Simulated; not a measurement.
# Si12S2, a composed functional: a self-consistent calculation at fixed positions

Program: an electronic-structure code (development build), plane waves with its own PAW datasets. The cell is a known structure type with other elements put in, then strained and with its atoms displaced. It was generated, and needn't be a real material.

## Input

Lengths are in Å, energies in eV and positions fractional. Keys for the starting density, mixing and convergence are left out.

```yaml
crystal:
  lattice:
    - [3.572077, 2.040126, 5.500551]
    - [-3.814137, 2.071113, 5.647571]
    - [-0.094194, -4.233266, 5.620267]
  atoms:
    - { symbol: Si, position: [0.830624, 0.326166, 0.821593] }
    - { symbol: Si, position: [0.836345, 0.76363, 0.324418] }
    - { symbol: Si, position: [0.30817, 0.8627, 0.768766] }
    - { symbol: Si, position: [0.250684, 0.668889, 0.198364] }
    - { symbol: Si, position: [0.65791, 0.235468, 0.151987] }
    - { symbol: Si, position: [0.224289, 0.181293, 0.686636] }
    - { symbol: Si, position: [0.020971, 0.626894, 0.980611] }
    - { symbol: Si, position: [0.996584, 0.001278, 0.651564] }
    - { symbol: Si, position: [0.661399, 0.978045, 0.962459] }
    - { symbol: Si, position: [0.035599, 0.322602, 0.054582] }
    - { symbol: Si, position: [0.386246, 0.068092, 0.950677] }
    - { symbol: Si, position: [0.017791, 0.988919, 0.326229] }
    - { symbol: S, position: [0.384629, 0.377717, 0.394968] }
    - { symbol: S, position: [0.574083, 0.696011, 0.587755] }
kpoints:
  mp_grid: { grid: [3, 3, 3], shift: [0.5, 0.5, 0.0] }
magnetization:
  spin_polarized: false
scf:
  occupations: { method: fermi_dirac }
  lower_state_search: "off"
hamiltonian:
  pseudopotentials: { kind: paw }
  xc: { exchange: { rpw86: 0.56, slater: 0.44 }, correlation: lyp }
basis:
  ecutwfc: 420
```

## Result

- Free energy: -9261.1739 eV per cell, -661.5124 eV per atom (its zero depends on the PAW datasets)
- Energy extrapolated to zero smearing: -9261.0609 eV per cell
- Valence electrons: 60
- k-points at the start of the run: 14
- Spin: not polarised

Electrons near each atom are the smooth valence density's integral over a sphere (radii in Å: Si 1.40, S 1.32). The spheres may overlap, only waves up to 11 Å⁻¹ are summed, and the values aren't ionic charges.

| Atom | Electrons |
|---|---|
| Si 1 | 3.71 |
| Si 2 | 3.82 |
| Si 3 | 4.47 |
| Si 4 | 3.83 |
| Si 5 | 3.82 |
| Si 6 | 4.51 |
| Si 7 | 3.68 |
| Si 8 | 3.67 |
| Si 9 | 4.03 |
| Si 10 | 4.00 |
| Si 11 | 4.25 |
| Si 12 | 3.65 |
| S 13 | 5.94 |
| S 14 | 5.83 |

Long-wave Fourier components of the smooth valence density, as its integral over the cell times exp(-iG·r), in electrons:

| h k l | d, Å | Re | Im |
|---|---|---|---|
| 0 1 0 | 6.026 | 3.91 | -0.47 |
| 0 0 1 | 5.916 | 2.09 | 0.90 |
| 1 0 0 | 5.850 | 0.51 | -2.76 |
| 1 1 1 | 5.586 | 8.36 | -1.27 |
| 0 1 1 | 5.162 | 1.90 | 0.85 |
| 1 0 1 | 5.016 | 4.60 | 0.32 |
| 1 1 0 | 4.994 | 0.24 | -0.36 |
| 1 -1 0 | 3.691 | 2.86 | 0.89 |
| 0 1 -1 | 3.659 | 2.09 | -6.38 |
| 1 0 -1 | 3.631 | 3.03 | 1.95 |
| 1 2 1 | 3.548 | -11.8 | 2.06 |
| 1 1 2 | 3.511 | -12.5 | -0.08 |
| 2 1 1 | 3.430 | -10.9 | 0.41 |
| 1 -1 -1 | 3.140 | -9.90 | 0.31 |

This state isn't known to be the ground state.
